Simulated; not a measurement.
# Bi4K2Be4, r2SCAN: a self-consistent calculation at fixed positions

Program: an electronic-structure code (development build), plane waves with its own PAW datasets. The cell is a known structure type with other elements put in, at an estimated volume, with no exact symmetry. It was generated, and needn't be a real material.

## Input

Lengths are in Å, energies in eV and positions fractional. Keys for the starting density, mixing and convergence are left out.

```yaml
crystal:
  lattice:
    - [4.65939073, -0.08237383, 0.06724965]
    - [-0.08237383, 4.71873664, -0.13902856]
    - [0.1659484, -0.3430741, 11.59310524]
  atoms:
    - { symbol: Bi, position: [0.168819, 0.252821, 0.358271] }
    - { symbol: Bi, position: [0.815504, 0.754565, 0.65345] }
    - { symbol: K, position: [0.241086, 0.200005, 0.74418] }
    - { symbol: K, position: [0.762797, 0.730489, 0.238712] }
    - { symbol: Be, position: [0.280719, 0.234699, 0.117485] }
    - { symbol: Be, position: [0.684443, 0.728585, 0.886258] }
    - { symbol: Bi, position: [0.743387, 0.229339, 0.018941] }
    - { symbol: Bi, position: [0.274093, 0.829691, 0.984257] }
    - { symbol: Be, position: [0.740525, 0.229526, 0.491718] }
    - { symbol: Be, position: [0.279169, 0.765228, 0.484226] }
kpoints:
  mp_grid: { grid: [4, 4, 2], shift: [0.5, 0.5, 0.0] }
magnetization:
  spin_polarized: false
scf:
  occupations: { method: gaussian, width: 0.2 }
  lower_state_search: "off"
hamiltonian:
  pseudopotentials: { kind: paw }
  xc: r2scan
basis:
  ecutwfc: 500
```

## Result

- Free energy: -53098.5826 eV per cell, -5309.8583 eV per atom (its zero depends on the PAW datasets)
- Energy extrapolated to zero smearing: -53098.5507 eV per cell
- Valence electrons: 86
- k-points at the start of the run: 16
- Spin: not polarised

Electrons near each atom are the smooth valence density's integral over a sphere (radii in Å: Bi 1.40, K 1.40, Be 1.31). The spheres may overlap, only waves up to 11 Å⁻¹ are summed, and the values aren't ionic charges.

| Atom | Electrons |
|---|---|
| Bi 1 | 12.96 |
| Bi 2 | 12.90 |
| K 3 | 7.89 |
| K 4 | 7.87 |
| Be 5 | 1.76 |
| Be 6 | 1.73 |
| Bi 7 | 13.03 |
| Bi 8 | 13.12 |
| Be 9 | 1.31 |
| Be 10 | 1.23 |

Long-wave Fourier components of the smooth valence density, as its integral over the cell times exp(-iG·r), in electrons:

| h k l | d, Å | Re | Im |
|---|---|---|---|
| 0 0 1 | 11.575 | 10.6 | 0.08 |
| 0 0 2 | 5.787 | 5.64 | -1.25 |
| 0 1 0 | 4.710 | 8.47 | -1.01 |
| 1 0 0 | 4.656 | 7.77 | 0.54 |
| 0 1 -1 | 4.455 | 14.6 | -3.30 |
| 1 0 1 | 4.361 | -9.74 | 0.04 |
| 1 0 -1 | 4.279 | -6.43 | 1.90 |
| 0 1 1 | 4.277 | -2.10 | 3.49 |
| 0 0 3 | 3.858 | 34.2 | -3.04 |
| 0 1 -2 | 3.762 | -8.65 | -2.55 |
| 1 0 2 | 3.677 | 14.3 | -0.68 |
| 1 0 -2 | 3.580 | -24.1 | -1.70 |
| 0 1 2 | 3.553 | 17.4 | -2.40 |
| 1 -1 0 | 3.369 | 9.51 | -3.53 |

This state isn't known to be the ground state.
